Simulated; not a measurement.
# NaNbO3, PBE: a self-consistent calculation at fixed positions

Program: an electronic-structure code (development build), plane waves with its own PAW datasets. The cell is strained, with displaced atoms. It was generated, and needn't be a real material.

## Input

Lengths are in Å, energies in eV and positions fractional. Keys for the starting density, mixing and convergence are left out.

```yaml
crystal:
  lattice:
    - [3.711309, 0.017556, 0.060676]
    - [0.017556, 3.804037, 0.044044]
    - [0.060676, 0.044044, 3.800461]
  atoms:
    - { symbol: Na, position: [0.009237, 0.001271, 0.992742] }
    - { symbol: Nb, position: [0.496943, 0.499401, 0.503579] }
    - { symbol: O, position: [0.506084, 0.497818, 0.997106] }
    - { symbol: O, position: [0.002425, 0.488387, 0.493778] }
    - { symbol: O, position: [0.493932, 0.999773, 0.497841] }
kpoints:
  mp_grid: { grid: [5, 5, 5], shift: [0.0, 0.0, 0.5] }
magnetization:
  spin_polarized: false
scf:
  occupations: { method: fermi_dirac }
  lower_state_search: "off"
hamiltonian:
  pseudopotentials: { kind: paw }
  xc: pbe
basis:
  ecutwfc: 420
```

## Result

- Free energy: -7744.9217 eV per cell, -1548.9843 eV per atom (its zero depends on the PAW datasets)
- Energy extrapolated to zero smearing: -7744.9217 eV per cell
- Valence electrons: 40
- k-points at the start of the run: 63
- Spin: not polarised

Electrons near each atom are the smooth valence density's integral over a sphere (radii in Å: Na 1.40, Nb 1.40, O 0.95). The spheres may overlap, only waves up to 11 Å⁻¹ are summed, and the values aren't ionic charges.

| Atom | Electrons |
|---|---|
| Na 1 | 8.31 |
| Nb 2 | 13.03 |
| O 3 | 5.88 |
| O 4 | 5.94 |
| O 5 | 5.88 |

Long-wave Fourier components of the smooth valence density, as the integral over the cell of the density times exp(-iG·r), in electrons:

| h k l | d, Å | Re | Im |
|---|---|---|---|
| 0 1 0 | 3.803 | -6.07 | -0.53 |
| 0 0 1 | 3.798 | -6.08 | 0.35 |
| 1 0 0 | 3.710 | -5.96 | -0.66 |
| 0 1 1 | 2.719 | 8.04 | 0.39 |
| 1 0 1 | 2.698 | 8.01 | 0.10 |
| 1 1 0 | 2.667 | 7.94 | -0.79 |
| 0 1 -1 | 2.657 | 7.92 | 0.03 |
| 1 -1 0 | 2.644 | 7.89 | -0.22 |
| 1 0 -1 | 2.612 | 7.78 | 0.16 |
| 1 1 1 | 2.224 | 11.7 | 0.39 |
| 1 -1 1 | 2.177 | 11.5 | -0.10 |
| 1 -1 -1 | 2.163 | 11.4 | -1.30 |
| 1 1 -1 | 2.144 | 11.4 | -0.82 |
| 0 2 0 | 1.902 | 17.1 | 0.45 |

This state isn't known to be the ground state.
